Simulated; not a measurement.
# Sr5Os3Ca2, r2SCAN: a self-consistent calculation at fixed positions

Program: an electronic-structure code (development build), plane waves with its own PAW datasets. The cell is disordered. It was generated, and needn't be a real material.

## Input

Lengths are in Å, energies in eV and positions fractional. Keys for the starting density, mixing and convergence are left out.

```yaml
crystal:
  lattice:
    - [6.865452, -0.219746, -0.265956]
    - [1.517879, 7.101036, 0.270424]
    - [-0.020609, 0.117644, 6.428603]
  atoms:
    - { symbol: Sr, position: [0.110563, 0.230168, 0.156027] }
    - { symbol: Sr, position: [0.447932, 0.931329, 0.811721] }
    - { symbol: Sr, position: [0.001226, 0.741393, 0.797821] }
    - { symbol: Sr, position: [0.981527, 0.198046, 0.652032] }
    - { symbol: Sr, position: [0.402797, 0.40015, 0.803931] }
    - { symbol: Os, position: [0.658669, 0.623539, 0.547179] }
    - { symbol: Os, position: [0.457744, 0.423245, 0.282127] }
    - { symbol: Os, position: [0.714343, 0.648692, 0.124926] }
    - { symbol: Ca, position: [0.10307, 0.726841, 0.303113] }
    - { symbol: Ca, position: [0.708934, 0.049237, 0.23027] }
kpoints:
  mp_grid: { grid: [3, 3, 3], shift: [0.5, 0.5, 0.0] }
magnetization:
  spin_polarized: false
scf:
  occupations: { method: gaussian, width: 0.1123 }
  lower_state_search: "off"
hamiltonian:
  pseudopotentials: { kind: paw }
  xc: r2scan
basis:
  ecutwfc: 500
```

## Result

- Free energy: -55601.8951 eV per cell, -5560.1895 eV per atom (its zero depends on the PAW datasets)
- Energy extrapolated to zero smearing: -55601.8479 eV per cell
- Valence electrons: 118
- k-points at the start of the run: 14
- Spin: not polarised

Electrons near each atom are the smooth valence density's integral over a sphere (radii in Å: Sr 1.40, Os 1.40, Ca 1.40). The spheres may overlap, only waves up to 11 Å⁻¹ are summed, and the values aren't ionic charges.

| Atom | Electrons |
|---|---|
| Sr 1 | 8.13 |
| Sr 2 | 8.14 |
| Sr 3 | 8.18 |
| Sr 4 | 8.08 |
| Sr 5 | 8.13 |
| Os 6 | 14.53 |
| Os 7 | 14.58 |
| Os 8 | 14.56 |
| Ca 9 | 8.48 |
| Ca 10 | 8.49 |

Long-wave Fourier components of the smooth valence density, as its integral over the cell times exp(-iG·r), in electrons:

| h k l | d, Å | Re | Im |
|---|---|---|---|
| 0 1 0 | 7.139 | -20.7 | 11.8 |
| 1 0 0 | 6.757 | -12.0 | 13.7 |
| 0 0 1 | 6.411 | -0.07 | -13.5 |
| 1 1 0 | 5.414 | -1.70 | -2.70 |
| 0 1 1 | 4.927 | 4.14 | 7.96 |
| 1 0 -1 | 4.779 | -5.07 | -8.04 |
| 0 1 -1 | 4.627 | 8.56 | -9.78 |
| 1 0 1 | 4.533 | 8.06 | 1.23 |
| 1 -1 0 | 4.521 | 32.5 | -4.36 |
| 1 1 1 | 4.147 | 0.07 | -0.23 |
| 1 1 -1 | 4.126 | -21.1 | 9.25 |
| 1 -1 -1 | 3.833 | -2.97 | 8.69 |
| 1 -1 1 | 3.570 | -2.51 | -9.51 |
| 0 2 0 | 3.570 | -7.66 | -13.1 |

This state isn't known to be the ground state.
